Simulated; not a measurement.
# In2Te4Li2, PBE: a self-consistent calculation at fixed positions

Program: an electronic-structure code (development build), plane waves with its own PAW datasets. The cell is a known structure type with other elements put in, then strained and with its atoms displaced. It was generated, and needn't be a real material.

## Input

Lengths are in Å, energies in eV and positions fractional. Keys for the starting density, mixing and convergence are left out.

```yaml
crystal:
  lattice:
    - [-0.005801, 6.187192, 0.006478]
    - [6.438053, -0.005801, -0.038082]
    - [3.25332, 3.084368, -6.172304]
  atoms:
    - { symbol: In, position: [0.501826, 0.503793, 0.994925] }
    - { symbol: In, position: [0.265063, 0.7507, 0.486754] }
    - { symbol: Te, position: [0.375668, 0.377277, 0.749365] }
    - { symbol: Te, position: [0.609582, 0.134549, 0.24411] }
    - { symbol: Te, position: [0.881262, 0.861508, 0.738475] }
    - { symbol: Te, position: [0.126284, 0.620566, 0.246923] }
    - { symbol: Li, position: [0.989526, 0.992509, 0.012538] }
    - { symbol: Li, position: [0.744715, 0.24706, 0.508984] }
kpoints:
  mp_grid: { grid: [3, 3, 3], shift: [0.0, 0.5, 0.5] }
magnetization:
  spin_polarized: false
scf:
  occupations: { method: fermi_dirac }
  lower_state_search: "off"
hamiltonian:
  pseudopotentials: { kind: paw }
  xc: pbe
basis:
  ecutwfc: 420
```

## Result

- Free energy: -39529.1780 eV per cell, -4941.1473 eV per atom (its zero depends on the PAW datasets)
- Energy extrapolated to zero smearing: -39529.1780 eV per cell
- Valence electrons: 96
- k-points at the start of the run: 14
- Spin: not polarised

Electrons near each atom are the smooth valence density's integral over a sphere (radii in Å: In 1.40, Te 1.40, Li 1.40). The spheres may overlap, only waves up to 11 Å⁻¹ are summed, and the values aren't ionic charges.

| Atom | Electrons |
|---|---|
| In 1 | 11.65 |
| In 2 | 11.61 |
| Te 3 | 14.24 |
| Te 4 | 14.28 |
| Te 5 | 14.24 |
| Te 6 | 14.24 |
| Li 7 | 2.68 |
| Li 8 | 2.72 |

Long-wave Fourier components of the smooth valence density, as the integral over the cell of the density times exp(-iG·r), in electrons:

| h k l | d, Å | Re | Im |
|---|---|---|---|
| 0 0 1 | 6.156 | -0.25 | -0.63 |
| 0 1 1 | 5.733 | -9.57 | -9.53 |
| 0 1 0 | 5.677 | -10.1 | 8.77 |
| 1 0 0 | 5.533 | -9.94 | -9.30 |
| 1 0 1 | 5.524 | -9.74 | 8.73 |
| 1 -1 0 | 4.465 | 0.10 | -1.87 |
| 1 1 1 | 4.457 | 0.05 | 0.32 |
| 1 -1 -1 | 3.631 | 19.9 | -44.8 |
| 1 1 2 | 3.622 | 25.2 | -42.8 |
| 1 1 0 | 3.599 | 20.4 | 42.6 |
| 1 -1 1 | 3.598 | 19.8 | 43.4 |
| 0 1 2 | 3.480 | -5.62 | 4.58 |
| 0 1 -1 | 3.442 | -6.22 | -6.15 |
| 1 0 -1 | 3.423 | -4.80 | 5.46 |

This state isn't known to be the ground state.
